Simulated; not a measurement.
# Zr2S2Ge2, HSE06: a self-consistent calculation at fixed positions

Program: an electronic-structure code (development build), plane waves with its own PAW datasets. The cell is strained, with displaced atoms. It was generated, and needn't be a real material.

## Input

Lengths are in Å, energies in eV and positions fractional. Keys for the starting density, mixing and convergence are left out.

```yaml
crystal:
  lattice:
    - [3.665306, -0.042977, 0.064004]
    - [-0.042977, 3.627391, 0.100483]
    - [0.141547, 0.222221, 8.069236]
  atoms:
    - { symbol: Zr, position: [0.939151, 0.468567, 0.243207] }
    - { symbol: Zr, position: [0.469527, 0.955813, 0.714635] }
    - { symbol: S, position: [0.979161, 0.524842, 0.627522] }
    - { symbol: S, position: [0.485236, 0.963242, 0.371736] }
    - { symbol: Ge, position: [0.99193, 0.050344, 0.985896] }
    - { symbol: Ge, position: [0.540305, 0.457114, 0.977241] }
kpoints:
  mp_grid: { grid: [3, 3, 1], shift: [0, 0, 0] }
magnetization:
  spin_polarized: false
scf:
  occupations: { method: fermi_dirac }
hamiltonian:
  pseudopotentials: { kind: paw }
  xc: hse06
basis:
  ecutwfc: 420
```

## Result

The hybrid ran on the mesh above. Its free energy and density were then corrected to a 5×5×3 mesh, by adding the change that a PBE run showed between the two meshes.

- Free energy: -18775.3270 eV per cell, -3129.2212 eV per atom (its zero depends on the PAW datasets)
- Valence electrons: 64
- k-points at the start of the run: 5
- Spin: not polarised

Electrons near each atom are the smooth valence density's integral over a sphere (radii in Å: Zr 1.40, S 1.32, Ge 1.40). The spheres may overlap, only waves up to 11 Å⁻¹ are summed, and the values aren't ionic charges.

| Atom | Electrons |
|---|---|
| Zr 1 | 9.96 |
| Zr 2 | 10.03 |
| S 3 | 5.50 |
| S 4 | 5.42 |
| Ge 5 | 13.44 |
| Ge 6 | 13.45 |

Long-wave Fourier components of the smooth valence density, as its integral over the cell times exp(-iG·r), in electrons:

| h k l | d, Å | Re | Im |
|---|---|---|---|
| 0 0 1 | 8.056 | 16.8 | 2.76 |
| 0 0 2 | 4.028 | 6.69 | 1.11 |
| 1 0 0 | 3.663 | -0.10 | 4.71 |
| 0 1 0 | 3.622 | -0.31 | -4.25 |
| 1 0 1 | 3.381 | 4.92 | -5.12 |
| 0 1 1 | 3.375 | -4.02 | 0.45 |
| 1 0 -1 | 3.290 | -0.74 | 11.7 |
| 0 1 -1 | 3.237 | 0.54 | -14.5 |
| 0 1 2 | 2.772 | 2.20 | -3.65 |
| 1 0 2 | 2.760 | -0.09 | -2.09 |
| 0 0 3 | 2.685 | 22.3 | 7.11 |
| 1 0 -2 | 2.663 | 0.82 | 5.03 |
| 0 1 -2 | 2.622 | -0.92 | -6.80 |
| 1 -1 0 | 2.608 | 2.47 | -2.03 |

This state isn't known to be the ground state.
